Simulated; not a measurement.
# O6Ge2Cu2, PBE: a self-consistent calculation at fixed positions

Program: an electronic-structure code (development build), plane waves with its own PAW datasets. The cell is strained, with displaced atoms. It was generated, and needn't be a real material.

## Input

Lengths are in Å, energies in eV and positions fractional. Keys for the starting density, mixing and convergence are left out.

```yaml
crystal:
  lattice:
    - [4.884675, 0.108289, -0.050533]
    - [0.190688, 8.538332, 0.234257]
    - [-0.030898, 0.08134, 2.933182]
  atoms:
    - { symbol: O, position: [0.849689, 0.264463, 0.004806] }
    - { symbol: O, position: [0.155467, 0.739711, 0.03415] }
    - { symbol: O, position: [0.285819, 0.084517, 0.474061] }
    - { symbol: O, position: [0.728618, 0.906583, 0.46373] }
    - { symbol: O, position: [0.269865, 0.414048, 0.488295] }
    - { symbol: O, position: [0.721312, 0.567158, 0.504096] }
    - { symbol: Ge, position: [0.10703, 0.240074, 0.472158] }
    - { symbol: Ge, position: [0.927378, 0.736974, 0.511309] }
    - { symbol: Cu, position: [0.524672, 0.994901, 0.019212] }
    - { symbol: Cu, position: [0.52457, 0.489296, 0.023581] }
kpoints:
  mp_grid: { grid: [4, 2, 6], shift: [0.0, 0.0, 0.5] }
magnetization:
  spin_polarized: false
scf:
  occupations: { method: fermi_dirac }
  lower_state_search: "off"
hamiltonian:
  pseudopotentials: { kind: paw }
  xc: pbe
basis:
  ecutwfc: 420
```

## Result

- Free energy: -25239.5201 eV per cell, -2523.9520 eV per atom (its zero depends on the PAW datasets)
- Energy extrapolated to zero smearing: -25239.4341 eV per cell
- Valence electrons: 102
- k-points at the start of the run: 24
- Spin: not polarised

Electrons near each atom are the smooth valence density's integral over a sphere (radii in Å: O 0.95, Ge 1.40, Cu 1.40). The spheres may overlap, only waves up to 11 Å⁻¹ are summed, and the values aren't ionic charges.

| Atom | Electrons |
|---|---|
| O 1 | 5.63 |
| O 2 | 5.69 |
| O 3 | 5.93 |
| O 4 | 5.84 |
| O 5 | 5.74 |
| O 6 | 5.73 |
| Ge 7 | 15.21 |
| Ge 8 | 14.58 |
| Cu 9 | 19.12 |
| Cu 10 | 18.96 |

Long-wave Fourier components of the smooth valence density, as the integral over the cell of the density times exp(-iG·r), in electrons:

| h k l | d, Å | Re | Im |
|---|---|---|---|
| 0 1 0 | 8.522 | -1.58 | -1.02 |
| 1 0 0 | 4.880 | -11.1 | 3.00 |
| 1 1 0 | 4.320 | -14.3 | 0.58 |
| 0 2 0 | 4.261 | 10.7 | 1.31 |
| 1 -1 0 | 4.154 | 12.2 | -3.00 |
| 1 2 0 | 3.284 | -55.2 | 2.23 |
| 1 -2 0 | 3.140 | -49.3 | 11.4 |
| 0 0 1 | 2.929 | 1.02 | -7.85 |
| 0 3 0 | 2.841 | 0.73 | -1.71 |
| 0 1 1 | 2.819 | -1.52 | -1.32 |
| 0 1 -1 | 2.724 | 1.57 | 0.57 |
| 1 0 -1 | 2.537 | -32.0 | 2.97 |
| 1 3 0 | 2.505 | -10.4 | 0.86 |
| 1 0 1 | 2.487 | -34.4 | 8.12 |

This state isn't known to be the ground state.
